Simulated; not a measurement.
# Ce2, PBE with spin-orbit coupling: a self-consistent calculation at fixed positions

Program: an electronic-structure code (development build), plane waves with its own PAW datasets. The cell is strained, with displaced atoms. It was generated, and needn't be a real material.

## Input

Lengths are in Å, energies in eV and positions fractional. Keys for the starting density, mixing and convergence are left out.

```yaml
crystal:
  lattice:
    - [1.57567877, 3.06015288, 0.00157995]
    - [1.57821239, -3.06145786, 0.00171839]
    - [-0.00559246, 0.0001209, -5.35581036]
  atoms:
    - { symbol: Ce, position: [0.08298597, 0.87906956, 0.74924147], spin: 1, spin_axis: [-0.00104, 2.0e-05, -1.0] }
    - { symbol: Ce, position: [0.89614376, 0.10222447, 0.2572674], spin: 1, spin_axis: [-0.00104, 2.0e-05, -1.0] }
kpoints:
  mp_grid: { grid: [6, 6, 4], shift: [0.5, 0.0, 0.5] }
magnetization:
  noncollinear: true
  spin_orbit: true
scf:
  occupations: { method: fermi_dirac, width: 0.0211 }
hamiltonian:
  pseudopotentials: { kind: paw_fr }
  xc: pbe
basis:
  ecutwfc: 420
```

## Result

- Free energy: -13162.9117 eV per cell, -6581.4559 eV per atom (its zero depends on the PAW datasets)
- Energy extrapolated to zero smearing: -13162.9078 eV per cell
- Valence electrons: 24
- k-points at the start of the run: 72
- Spin: spinor wavefunctions, with every site's spin moment under 0.01 μB

Electrons near each atom are the smooth valence density's integral over a sphere (radii in Å: Ce 1.40). The spheres may overlap, only waves up to 11 Å⁻¹ are summed, and the values aren't ionic charges.

| Atom | Electrons |
|---|---|
| Ce 1 | 9.67 |
| Ce 2 | 9.67 |

Long-wave Fourier components of the smooth valence density, as its integral over the cell times exp(-iG·r), in electrons:

| h k l | d, Å | Re | Im |
|---|---|---|---|
| 0 0 1 | 5.356 | -0.45 | 0.01 |
| 1 -1 0 | 3.061 | 2.67 | 0.02 |
| 0 1 0 | 2.805 | 6.16 | 0.36 |
| 1 0 0 | 2.803 | 6.71 | 0.44 |
| 0 0 2 | 2.678 | -7.19 | 0.29 |
| 1 -1 1 | 2.658 | 6.75 | -0.09 |
| 1 -1 -1 | 2.657 | -6.86 | -0.19 |
| 0 1 -1 | 2.486 | 3.77 | 0.30 |
| 1 0 -1 | 2.485 | -3.49 | -0.30 |
| 0 1 1 | 2.483 | -4.02 | -0.15 |
| 1 0 1 | 2.481 | 3.20 | 0.14 |
| 1 -1 2 | 2.015 | -0.96 | 0.03 |
| 1 -1 -2 | 2.015 | -0.67 | -0.03 |
| 0 1 -2 | 1.939 | -2.00 | -0.20 |

This state isn't known to be the ground state. An open f shell has many self-consistent states, and a run often ends in a higher one.
